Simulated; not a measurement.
# MnSn7O16, PBE: a self-consistent calculation at fixed positions

Program: an electronic-structure code (development build), plane waves with its own PAW datasets. The cell is a crystal's, with a point defect. It was generated, and needn't be a real material.

## Input

Lengths are in Å, energies in eV and positions fractional. Keys for the starting density, mixing and convergence are left out.

```yaml
crystal:
  lattice:
    - [4.72054371, 4.72054371, 0.0]
    - [-4.72054371, 4.72054371, 0.0]
    - [0.0, 0.0, 6.23111769]
  atoms:
    - { symbol: Mn, position: [0.0, 0.0, 0.0], spin: 5.0 }
    - { symbol: Sn, position: [0.0, 0.0, 0.5] }
    - { symbol: Sn, position: [0.5, 0.5, 0.0] }
    - { symbol: Sn, position: [0.5, 0.5, 0.5] }
    - { symbol: Sn, position: [0.5, 0.0, 0.25] }
    - { symbol: Sn, position: [0.5, 0.0, 0.75] }
    - { symbol: Sn, position: [0.0, 0.5, 0.25] }
    - { symbol: Sn, position: [0.0, 0.5, 0.75] }
    - { symbol: O, position: [0.304, 0.0, 0.0] }
    - { symbol: O, position: [0.304, 0.0, 0.5] }
    - { symbol: O, position: [0.804, 0.5, 0.0] }
    - { symbol: O, position: [0.804, 0.5, 0.5] }
    - { symbol: O, position: [0.696, 0.0, 0.0] }
    - { symbol: O, position: [0.696, 0.0, 0.5] }
    - { symbol: O, position: [0.196, 0.5, 0.0] }
    - { symbol: O, position: [0.196, 0.5, 0.5] }
    - { symbol: O, position: [0.5, 0.696, 0.25] }
    - { symbol: O, position: [0.5, 0.696, 0.75] }
    - { symbol: O, position: [0.0, 0.196, 0.25] }
    - { symbol: O, position: [0.0, 0.196, 0.75] }
    - { symbol: O, position: [0.5, 0.304, 0.25] }
    - { symbol: O, position: [0.5, 0.304, 0.75] }
    - { symbol: O, position: [0.0, 0.804, 0.25] }
    - { symbol: O, position: [0.0, 0.804, 0.75] }
kpoints:
  mp_grid: { grid: [3, 3, 3], shift: [0.0, 0.0, 0.0] }
magnetization:
  spin_polarized: true
scf:
  occupations: { method: gaussian, width: 0.0144 }
hamiltonian:
  pseudopotentials: { kind: paw }
  xc: pbe
basis:
  ecutwfc: 420
total_charge: -2
```

## Result

- Free energy: -55121.2171 eV per cell, -2296.7174 eV per atom (its zero depends on the PAW datasets)
- Energy extrapolated to zero smearing: -55121.2164 eV per cell
- Valence electrons: 211
- k-points at the start of the run: 8
- Spin: collinear

Electrons near each atom are the smooth valence density's integral over a sphere (radii in Å: Mn 1.40, Sn 1.40, O 0.95). The spheres may overlap, only waves up to 11 Å⁻¹ are summed, and the values aren't ionic charges. The spin moments are the program's own, from other spheres that don't overlap.

| Atom | Electrons | Spin moment, μB |
|---|---|---|
| Mn 1 | 14.84 | 3.66 |
| Sn 2 | 12.96 | 0.01 |
| Sn 3 | 12.97 | 0.00 |
| Sn 4 | 12.98 | 0.00 |
| Sn 5 | 12.98 | 0.01 |
| Sn 6 | 12.98 | 0.01 |
| Sn 7 | 12.98 | 0.01 |
| Sn 8 | 12.98 | 0.01 |
| O 9 | 5.79 | 0.03 |
| O 10 | 5.84 | 0.01 |
| O 11 | 5.84 | 0.01 |
| O 12 | 5.84 | 0.01 |
| O 13 | 5.79 | 0.03 |
| O 14 | 5.84 | 0.01 |
| O 15 | 5.84 | 0.01 |
| O 16 | 5.84 | 0.01 |
| O 17 | 5.84 | 0.01 |
| O 18 | 5.84 | 0.01 |
| O 19 | 5.80 | 0.04 |
| O 20 | 5.80 | 0.04 |
| O 21 | 5.84 | 0.01 |
| O 22 | 5.84 | 0.01 |
| O 23 | 5.80 | 0.04 |
| O 24 | 5.80 | 0.04 |

Long-wave Fourier components of the smooth valence density, as its integral over the cell times exp(-iG·r), in electrons:

| h k l | d, Å | Re | Im |
|---|---|---|---|
| 0 1 0 | 6.676 | 1.68 | 0.00 |
| 1 0 0 | 6.676 | 1.73 | 0.00 |
| 0 0 1 | 6.231 | 1.68 | 0.00 |
| 1 1 0 | 4.721 | 1.86 | 0.00 |
| 1 -1 0 | 4.721 | 1.86 | 0.00 |
| 0 1 1 | 4.555 | 2.00 | 0.00 |
| 0 1 -1 | 4.555 | 2.00 | 0.00 |
| 1 0 1 | 4.555 | 1.86 | 0.00 |
| 1 0 -1 | 4.555 | 1.86 | 0.00 |
| 1 1 1 | 3.763 | 2.06 | 0.00 |
| 1 1 -1 | 3.763 | 2.06 | 0.00 |
| 1 -1 1 | 3.763 | 2.06 | 0.00 |
| 1 -1 -1 | 3.763 | 2.06 | 0.00 |
| 0 2 0 | 3.338 | 80.1 | 0.00 |

This state isn't known to be the ground state.
